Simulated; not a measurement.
# Te4Se4I4, a composed functional: a self-consistent calculation at fixed positions

Program: an electronic-structure code (development build), plane waves with its own PAW datasets. The cell is a known structure type with other elements put in, at an estimated volume. It was generated, and needn't be a real material.

## Input

Lengths are in Å, energies in eV and positions fractional. Keys for the starting density, mixing and convergence are left out.

```yaml
crystal:
  lattice:
    - [8.887706, 0.0, 0.0]
    - [0.0, 4.217011, 0.0]
    - [0.0, 0.0, 10.639089]
  atoms:
    - { symbol: Te, position: [0.1183, 0.25, 0.1285] }
    - { symbol: Te, position: [0.3817, 0.75, 0.6285] }
    - { symbol: Te, position: [0.6183, 0.25, 0.3715] }
    - { symbol: Te, position: [0.8817, 0.75, 0.8715] }
    - { symbol: Se, position: [0.8346, 0.25, 0.0482] }
    - { symbol: Se, position: [0.6654, 0.75, 0.5482] }
    - { symbol: Se, position: [0.3346, 0.25, 0.4518] }
    - { symbol: Se, position: [0.1654, 0.75, 0.9518] }
    - { symbol: I, position: [0.5156, 0.25, 0.8265] }
    - { symbol: I, position: [0.9844, 0.75, 0.3265] }
    - { symbol: I, position: [0.0156, 0.25, 0.6735] }
    - { symbol: I, position: [0.4844, 0.75, 0.1735] }
kpoints:
  mp_grid: { grid: [2, 4, 2], shift: [0.5, 0.0, 0.5] }
magnetization:
  spin_polarized: false
scf:
  occupations: { method: fermi_dirac }
  lower_state_search: "off"
hamiltonian:
  pseudopotentials: { kind: paw }
  xc: { exchange: r2scan, correlation: pbe }
basis:
  ecutwfc: 500
```

## Result

- Free energy: -79996.3153 eV per cell, -6666.3596 eV per atom (its zero depends on the PAW datasets)
- Energy extrapolated to zero smearing: -79996.1622 eV per cell
- Valence electrons: 196
- k-points at the start of the run: 3
- Spin: not polarised

Electrons near each atom are the smooth valence density's integral over a sphere (radii in Å: Te 1.40, Se 1.40, I 1.40). The spheres may overlap, only waves up to 11 Å⁻¹ are summed, and the values aren't ionic charges.

| Atom | Electrons |
|---|---|
| Te 1 | 13.83 |
| Te 2 | 13.83 |
| Te 3 | 13.83 |
| Te 4 | 13.83 |
| Se 5 | 14.87 |
| Se 6 | 14.87 |
| Se 7 | 14.87 |
| Se 8 | 14.87 |
| I 9 | 15.04 |
| I 10 | 15.04 |
| I 11 | 15.04 |
| I 12 | 15.04 |

Long-wave Fourier components of the smooth valence density, as its integral over the cell times exp(-iG·r), in electrons:

| h k l | d, Å | Re | Im |
|---|---|---|---|
| 1 0 1 | 6.821 | 28.9 | 0.00 |
| 1 0 -1 | 6.821 | 28.9 | 0.00 |
| 0 0 2 | 5.319 | 11.0 | 0.00 |
| 1 0 2 | 4.564 | -11.1 | 0.00 |
| 1 0 -2 | 4.564 | 11.1 | 0.00 |
| 2 0 0 | 4.444 | 30.0 | 0.00 |
| 2 0 1 | 4.101 | -11.2 | 0.00 |
| 2 0 -1 | 4.101 | 11.2 | 0.00 |
| 0 1 1 | 3.920 | -3.78 | 0.00 |
| 0 1 -1 | 3.920 | 3.78 | 0.00 |
| 1 1 1 | 3.587 | 21.6 | 0.00 |
| 1 1 -1 | 3.587 | 21.6 | 0.00 |
| 1 -1 1 | 3.587 | -21.6 | 0.00 |
| 1 -1 -1 | 3.587 | -21.6 | 0.00 |

This state isn't known to be the ground state.
